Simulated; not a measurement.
# Si2Os2Sc, a composed functional: a self-consistent calculation at fixed positions

Program: an electronic-structure code (development build), plane waves with its own PAW datasets. The cell is a known structure type with other elements put in, then strained and with its atoms displaced. It was generated, and needn't be a real material.

## Input

Lengths are in Å, energies in eV and positions fractional. Keys for the starting density, mixing and convergence are left out.

```yaml
crystal:
  lattice:
    - [-0.152133, 3.939139, -0.040691]
    - [4.024455, -0.152133, -0.195114]
    - [2.167626, 1.941775, -5.059324]
  atoms:
    - { symbol: Si, position: [0.376369, 0.39537, 0.265417] }
    - { symbol: Si, position: [0.675668, 0.674016, 0.728352] }
    - { symbol: Os, position: [0.746751, 0.25182, 0.491431] }
    - { symbol: Os, position: [0.298811, 0.781775, 0.469175] }
    - { symbol: Sc, position: [0.020217, 0.972465, 0.015846] }
kpoints:
  mp_grid: { grid: [5, 5, 4], shift: [0.5, 0.5, 0.0] }
magnetization:
  spin_polarized: false
scf:
  occupations: { method: fermi_dirac }
  lower_state_search: "off"
hamiltonian:
  pseudopotentials: { kind: paw }
  xc: { exchange: { pbe: 0.88, b88: 0.12 }, correlation: pbe }
basis:
  ecutwfc: 420
```

## Result

- Free energy: -26188.2486 eV per cell, -5237.6497 eV per atom (its zero depends on the PAW datasets)
- Energy extrapolated to zero smearing: -26188.2019 eV per cell
- Valence electrons: 51
- k-points at the start of the run: 51
- Spin: not polarised

Electrons near each atom are the smooth valence density's integral over a sphere (radii in Å: Si 1.40, Os 1.40, Sc 1.40). The spheres may overlap, only waves up to 11 Å⁻¹ are summed, and the values aren't ionic charges.

| Atom | Electrons |
|---|---|
| Si 1 | 4.70 |
| Si 2 | 4.39 |
| Os 3 | 15.54 |
| Os 4 | 15.46 |
| Sc 5 | 9.47 |

Long-wave Fourier components of the smooth valence density, as its integral over the cell times exp(-iG·r), in electrons:

| h k l | d, Å | Re | Im |
|---|---|---|---|
| 0 0 1 | 4.923 | -17.5 | -4.08 |
| 0 1 1 | 3.838 | 4.47 | 1.08 |
| 1 0 1 | 3.682 | 6.66 | -1.32 |
| 1 0 0 | 3.618 | 1.75 | -0.09 |
| 0 1 0 | 3.589 | 7.08 | 1.50 |
| 1 -1 0 | 2.920 | -9.82 | -1.04 |
| 1 1 1 | 2.701 | -8.69 | 1.08 |
| 0 1 2 | 2.667 | 6.21 | -0.49 |
| 1 -1 -1 | 2.570 | 20.0 | -3.54 |
| 1 0 2 | 2.551 | 5.76 | -1.89 |
| 1 0 -1 | 2.488 | 9.49 | -1.23 |
| 0 0 2 | 2.462 | 17.7 | 2.39 |
| 1 -1 1 | 2.457 | 18.8 | -0.83 |
| 1 1 2 | 2.455 | 19.3 | -0.77 |

This state isn't known to be the ground state.
